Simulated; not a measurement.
# Hg2, a composed functional: a self-consistent calculation at fixed positions

Program: an electronic-structure code (development build), plane waves with its own PAW datasets. The cell is a known structure type with other elements put in, at an estimated volume. It was generated, and needn't be a real material.

## Input

Lengths are in Å, energies in eV and positions fractional. Keys for the starting density, mixing and convergence are left out.

```yaml
crystal:
  lattice:
    - [1.515804, 2.625449, 0.0]
    - [-1.515804, 2.625449, 0.0]
    - [0.0, 0.0, 5.717238]
  atoms:
    - { symbol: Hg, position: [0.33333, 0.33334, 0.25] }
    - { symbol: Hg, position: [0.66666, 0.66667, 0.75] }
kpoints:
  mp_grid: { grid: [7, 7, 3], shift: [0.0, 0.0, 0.0] }
magnetization:
  spin_polarized: false
scf:
  occupations: { method: fermi_dirac }
  lower_state_search: "off"
hamiltonian:
  pseudopotentials: { kind: paw }
  xc: { exchange: { b88: 0.71, rpw86: 0.29 }, correlation: lyp }
basis:
  ecutwfc: 420
```

## Result

- Free energy: -27703.9454 eV per cell, -13851.9727 eV per atom (its zero depends on the PAW datasets)
- Energy extrapolated to zero smearing: -27703.9346 eV per cell
- Valence electrons: 40
- k-points at the start of the run: 16
- Spin: not polarised

Electrons near each atom are the smooth valence density's integral over a sphere (radii in Å: Hg 1.40). The spheres may overlap, only waves up to 11 Å⁻¹ are summed, and the values aren't ionic charges.

| Atom | Electrons |
|---|---|
| Hg 1 | 18.60 |
| Hg 2 | 18.60 |

Long-wave Fourier components of the smooth valence density, as its integral over the cell times exp(-iG·r), in electrons:

| h k l | d, Å | Re | Im |
|---|---|---|---|
| 0 0 2 | 2.859 | -24.0 | 0.00 |
| 0 1 0 | 2.625 | -11.0 | 0.00 |
| 1 0 0 | 2.625 | -11.0 | 0.00 |
| 1 1 0 | 2.625 | -11.0 | 0.00 |
| 0 1 1 | 2.386 | -17.2 | 0.00 |
| 0 1 -1 | 2.386 | 17.2 | 0.00 |
| 1 0 1 | 2.386 | -17.2 | 0.00 |
| 1 0 -1 | 2.386 | 17.2 | 0.00 |
| 1 1 1 | 2.386 | 17.2 | 0.00 |
| 1 1 -1 | 2.386 | -17.2 | 0.00 |
| 0 1 2 | 1.934 | 7.34 | 0.00 |
| 0 1 -2 | 1.934 | 7.34 | 0.00 |
| 1 0 2 | 1.934 | 7.34 | 0.00 |
| 1 0 -2 | 1.934 | 7.34 | 0.00 |

This state isn't known to be the ground state.
